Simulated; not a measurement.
# Rh3EuB, HSE06: a self-consistent calculation at fixed positions

Program: an electronic-structure code (development build), plane waves with its own PAW datasets. The cell matches entry 1511116 of the Crystallography Open Database, at 0.987 times its volume per atom.

## Input

Lengths are in Å, energies in eV and positions fractional. Keys for the starting density, mixing and convergence are left out.

```yaml
crystal:
  lattice:
    - [4.16948367, 0.0, 0.0]
    - [0.0, 4.16948367, 0.0]
    - [0.0, 0.0, 4.16948367]
  atoms:
    - { symbol: Rh, position: [0.0, 0.5, 0.5], spin: 1.0 }
    - { symbol: Rh, position: [0.5, 0.0, 0.5], spin: 1.0 }
    - { symbol: Rh, position: [0.5, 0.5, 0.0], spin: 1.0 }
    - { symbol: Eu, position: [0.0, 0.0, 0.0], spin: 7.0 }
    - { symbol: B, position: [0.5, 0.5, 0.5], spin: 0.0 }
kpoints:
  mp_grid: { grid: [3, 3, 3], shift: [0, 0, 0] }
magnetization:
  spin_polarized: true
scf:
  occupations: { method: fermi_dirac }
hamiltonian:
  pseudopotentials: { kind: paw }
  xc: hse06
basis:
  ecutwfc: 420
```

## Result

The hybrid ran on the mesh above. Its free energy and density were then corrected to a 4×4×4 mesh, by adding the change that a PBE run showed between the two meshes.

- Free energy: -28142.0483 eV per cell, -5628.4097 eV per atom (its zero depends on the PAW datasets)
- Valence electrons: 71
- Spin: collinear
- Total spin moment of the cell: about 5.6 μB

Electrons near each atom are the smooth valence density's integral over a sphere (radii in Å: Rh 1.40, Eu 1.40, B 1.15). The spheres may overlap, only waves up to 11 Å⁻¹ are summed, and the values aren't ionic charges. The spin moments are the program's own, from other spheres that don't overlap.

| Atom | Electrons | Spin moment, μB |
|---|---|---|
| Rh 1 | 16.55 | -0.16 |
| Rh 2 | 16.55 | -0.16 |
| Rh 3 | 16.55 | -0.16 |
| Eu 4 | 14.76 | 6.10 |
| B 5 | 3.45 | 0.02 |

Long-wave Fourier components of the smooth valence density, as its integral over the cell times exp(-iG·r), in electrons:

| h k l | d, Å | Re | Im |
|---|---|---|---|
| 0 0 1 | 4.170 | -3.07 | 0.00 |
| 0 1 0 | 4.170 | -3.08 | 0.00 |
| 1 0 0 | 4.170 | -3.08 | 0.00 |
| 0 1 1 | 2.948 | 0.04 | 0.00 |
| 0 1 -1 | 2.948 | 0.04 | 0.00 |
| 1 0 1 | 2.948 | 0.04 | 0.00 |
| 1 0 -1 | 2.948 | 0.04 | 0.00 |
| 1 1 0 | 2.948 | 0.04 | 0.00 |
| 1 -1 0 | 2.948 | 0.04 | 0.00 |
| 1 1 1 | 2.407 | 32.3 | 0.00 |
| 1 1 -1 | 2.407 | 32.3 | 0.00 |
| 1 -1 1 | 2.407 | 32.3 | 0.00 |
| 1 -1 -1 | 2.407 | 32.3 | 0.00 |
| 0 0 2 | 2.085 | 28.0 | 0.00 |

This state isn't known to be the ground state.
